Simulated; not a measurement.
# Fe4S6F4Yb3, PBE: a self-consistent calculation at fixed positions

Program: an electronic-structure code (development build), plane waves with its own PAW datasets. The cell is a stack of two films. It was generated, and needn't be a real material.

## Input

Lengths are in Å, energies in eV and positions fractional. Keys for the starting density, mixing and convergence are left out.

```yaml
crystal:
  lattice:
    - [3.737378, -0.015954, 0.000245]
    - [0.015954, -3.727581, 0.017906]
    - [0.001301, -0.09517, 19.801944]
  atoms:
    - { symbol: Fe, position: [0.361824, 0.49948, 0.113943] }
    - { symbol: Fe, position: [0.387399, 0.488795, 0.355915] }
    - { symbol: Fe, position: [0.896817, 0.981286, 0.123651] }
    - { symbol: Fe, position: [0.903587, 0.006168, 0.357234] }
    - { symbol: S, position: [0.360381, 0.019337, 0.185999] }
    - { symbol: S, position: [0.355254, 0.994237, 0.421569] }
    - { symbol: S, position: [0.866957, 0.484687, 0.068353] }
    - { symbol: S, position: [0.871167, 0.509045, 0.301455] }
    - { symbol: F, position: [0.428162, 0.127323, 0.830078] }
    - { symbol: F, position: [0.934613, 0.60278, 0.829948] }
    - { symbol: F, position: [0.407744, 0.15523, 0.674809] }
    - { symbol: F, position: [0.918405, 0.588057, 0.668039] }
    - { symbol: S, position: [0.939128, 0.097362, 0.557921] }
    - { symbol: S, position: [0.956673, 0.195631, 0.944117] }
    - { symbol: Yb, position: [0.889578, 0.149932, 0.746737] }
    - { symbol: Yb, position: [0.444682, 0.628964, 0.903116] }
    - { symbol: Yb, position: [0.387264, 0.671876, 0.593264] }
kpoints:
  mp_grid: { grid: [5, 5, 1], shift: [0.0, 0.0, 0.5] }
magnetization:
  spin_polarized: false
scf:
  occupations: { method: fermi_dirac, width: 0.0123 }
  lower_state_search: "off"
hamiltonian:
  pseudopotentials: { kind: paw }
  xc: pbe
basis:
  ecutwfc: 420
```

## Result

- Free energy: -67969.0523 eV per cell, -3998.1795 eV per atom (its zero depends on the PAW datasets)
- Energy extrapolated to zero smearing: -67969.0406 eV per cell
- Valence electrons: 200
- k-points at the start of the run: 13
- Spin: not polarised

Electrons near each atom are the smooth valence density's integral over a sphere (radii in Å: Fe 1.40, S 1.32, F 0.96, Yb 1.40). The spheres may overlap, only waves up to 11 Å⁻¹ are summed, and the values aren't ionic charges.

| Atom | Electrons |
|---|---|
| Fe 1 | 16.43 |
| Fe 2 | 16.31 |
| Fe 3 | 16.37 |
| Fe 4 | 16.36 |
| S 5 | 5.47 |
| S 6 | 5.51 |
| S 7 | 5.92 |
| S 8 | 5.76 |
| F 9 | 6.74 |
| F 10 | 6.74 |
| F 11 | 6.74 |
| F 12 | 6.75 |
| S 13 | 5.47 |
| S 14 | 5.42 |
| Yb 15 | 22.04 |
| Yb 16 | 22.10 |
| Yb 17 | 22.12 |

Long-wave Fourier components of the smooth valence density, as its integral over the cell times exp(-iG·r), in electrons:

| h k l | d, Å | Re | Im |
|---|---|---|---|
| 0 0 1 | 19.801 | 3.52 | 16.3 |
| 0 0 2 | 9.901 | -18.6 | -1.43 |
| 0 0 3 | 6.600 | 8.86 | -12.9 |
| 0 0 4 | 4.950 | -72.4 | -16.5 |
| 0 0 5 | 3.960 | -17.9 | 48.7 |
| 1 0 0 | 3.737 | -6.54 | -7.98 |
| 0 1 0 | 3.727 | -8.56 | 6.05 |
| 1 0 1 | 3.672 | -4.19 | 2.42 |
| 1 0 -1 | 3.672 | 3.80 | 8.93 |
| 0 1 1 | 3.669 | -6.43 | -4.06 |
| 0 1 -1 | 3.657 | -10.9 | 0.31 |
| 0 1 2 | 3.499 | -11.5 | 19.7 |
| 1 0 2 | 3.497 | -25.2 | -22.5 |
| 1 0 -2 | 3.496 | -16.3 | -10.9 |

This state isn't known to be the ground state.
